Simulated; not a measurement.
# O3Cu2Ag2, PBEsol with spin-orbit coupling: a self-consistent calculation at fixed positions

Program: an electronic-structure code (development build), plane waves with its own PAW datasets. The cell is a crystal's, with a point defect. It was generated, and needn't be a real material.

## Input

Lengths are in Å, energies in eV and positions fractional. Keys for the starting density, mixing and convergence are left out.

```yaml
crystal:
  lattice:
    - [5.522106, 0.002988, 0.039975]
    - [0.001429, 2.771506, -0.009819]
    - [-1.738598, -0.021173, 5.669522]
  atoms:
    - { symbol: O, position: [0.697368, 0.006148, 0.14351] }
    - { symbol: O, position: [0.700437, 0.490087, 0.643073] }
    - { symbol: O, position: [0.299506, 0.001239, 0.857438] }
    - { symbol: Cu, position: [0.500244, 0.002882, 0.489933] }
    - { symbol: Cu, position: [0.507544, 0.50491, 0.997906] }
    - { symbol: Ag, position: [0.000156, 0.01789, 0.004496] }
    - { symbol: Ag, position: [0.002004, 0.508579, 0.498426] }
kpoints:
  mp_grid: { grid: [4, 6, 3], shift: [0.5, 0.5, 0.5] }
magnetization:
  noncollinear: true
  spin_orbit: true
scf:
  occupations: { method: cold, width: 0.1593 }
hamiltonian:
  pseudopotentials: { kind: paw_fr }
  xc: pbesol
total_charge: -2
basis:
  ecutwfc: 420
```

## Result

- Free energy: -29876.8869 eV per cell, -4268.1267 eV per atom (its zero depends on the PAW datasets)
- Energy extrapolated to zero smearing: -29876.8895 eV per cell
- Valence electrons: 96
- k-points at the start of the run: 36
- Spin: spinor wavefunctions, with every site's spin moment under 0.01 μB

Electrons near each atom are the smooth valence density's integral over a sphere (radii in Å: O 0.95, Cu 1.40, Ag 1.40). The spheres may overlap, only waves up to 11 Å⁻¹ are summed, and the values aren't ionic charges.

| Atom | Electrons |
|---|---|
| O 1 | 5.80 |
| O 2 | 5.78 |
| O 3 | 5.76 |
| Cu 4 | 19.24 |
| Cu 5 | 20.31 |
| Ag 6 | 18.46 |
| Ag 7 | 18.33 |

Long-wave Fourier components of the smooth valence density, as its integral over the cell times exp(-iG·r), in electrons:

| h k l | d, Å | Re | Im |
|---|---|---|---|
| 0 0 1 | 5.682 | 3.35 | 2.80 |
| 1 0 0 | 5.291 | -6.66 | 5.75 |
| 1 0 -1 | 4.581 | -4.91 | -1.23 |
| 1 0 1 | 3.415 | 2.52 | -2.82 |
| 1 0 -2 | 2.869 | -14.9 | 0.76 |
| 0 0 2 | 2.841 | 49.5 | -2.42 |
| 0 1 0 | 2.772 | 4.18 | -0.97 |
| 2 0 -1 | 2.714 | -0.07 | 4.31 |
| 2 0 0 | 2.646 | 40.3 | -4.18 |
| 0 1 -1 | 2.498 | 2.26 | 3.14 |
| 0 1 1 | 2.484 | 2.28 | -5.32 |
| 1 -1 0 | 2.456 | -1.65 | -3.47 |
| 1 1 0 | 2.454 | -1.01 | -4.77 |
| 1 1 -1 | 2.376 | 35.7 | -2.76 |

This state isn't known to be the ground state.
